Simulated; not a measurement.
# PrH5O, r2SCAN: a self-consistent calculation at fixed positions

Program: an electronic-structure code (development build), plane waves with its own PAW datasets. The system is an isolated atom, molecule or cluster in a periodic box.

## Input

Lengths are in Å, energies in eV and positions fractional. Keys for the starting density, mixing and convergence are left out.

```yaml
crystal:
  lattice:
    - [14.543365, 0.0, 0.0]
    - [0.0, 14.543365, 0.0]
    - [0.0, 0.0, 14.543365]
  atoms:
    - { symbol: Pr, position: [0.5, 0.5, 0.5] }
    - { symbol: H, position: [0.66338041, 0.5, 0.5] }
    - { symbol: H, position: [0.5, 0.66338041, 0.5] }
    - { symbol: H, position: [0.33661959, 0.5, 0.5] }
    - { symbol: H, position: [0.5, 0.33661959, 0.5] }
    - { symbol: H, position: [0.5, 0.5, 0.66338041] }
    - { symbol: O, position: [0.5, 0.5, 0.337279423] }
kpoints:
  mp_grid: { grid: [1, 1, 1], shift: [0.0, 0.0, 0.0] }
magnetization:
  spin_polarized: false
scf:
  occupations: { method: fermi_dirac }
  lower_state_search: standard
hamiltonian:
  pseudopotentials: { kind: paw }
  xc: r2scan
basis:
  ecutwfc: 500
```

## Result

- Free energy: -7584.5616 eV per cell, -1083.5088 eV per atom (its zero depends on the PAW datasets)
- Energy extrapolated to zero smearing: -7584.3067 eV per cell
- Valence electrons: 24
- k-points at the start of the run: 1
- Spin: not polarised

Electrons near each atom are the smooth valence density's integral over a sphere (radii in Å: Pr 1.40, H 0.66, O 0.95). The spheres may overlap, only waves up to 11 Å⁻¹ are summed, and the values aren't ionic charges.

| Atom | Electrons |
|---|---|
| Pr 1 | 10.19 |
| H 2 | 0.52 |
| H 3 | 0.52 |
| H 4 | 0.52 |
| H 5 | 0.52 |
| H 6 | 0.53 |
| O 7 | 5.29 |

Long-wave Fourier components of the smooth valence density, as its integral over the cell times exp(-iG·r), in electrons:

| h k l | d, Å | Re | Im |
|---|---|---|---|
| 0 0 1 | 14.543 | -19.8 | -4.41 |
| 0 1 0 | 14.543 | -22.3 | 0.00 |
| 1 0 0 | 14.543 | -22.3 | 0.00 |
| 0 1 1 | 10.284 | 18.2 | 4.34 |
| 0 1 -1 | 10.284 | 18.2 | -4.34 |
| 1 0 1 | 10.284 | 18.2 | 4.34 |
| 1 0 -1 | 10.284 | 18.2 | -4.34 |
| 1 1 0 | 10.284 | 20.6 | 0.00 |
| 1 -1 0 | 10.284 | 20.6 | 0.00 |
| 1 1 1 | 8.397 | -16.6 | -4.27 |
| 1 1 -1 | 8.397 | -16.6 | 4.27 |
| 1 -1 1 | 8.397 | -16.6 | -4.27 |
| 1 -1 -1 | 8.397 | -16.6 | 4.27 |
| 0 0 2 | 7.272 | 11.2 | 4.39 |

This state isn't known to be the ground state.
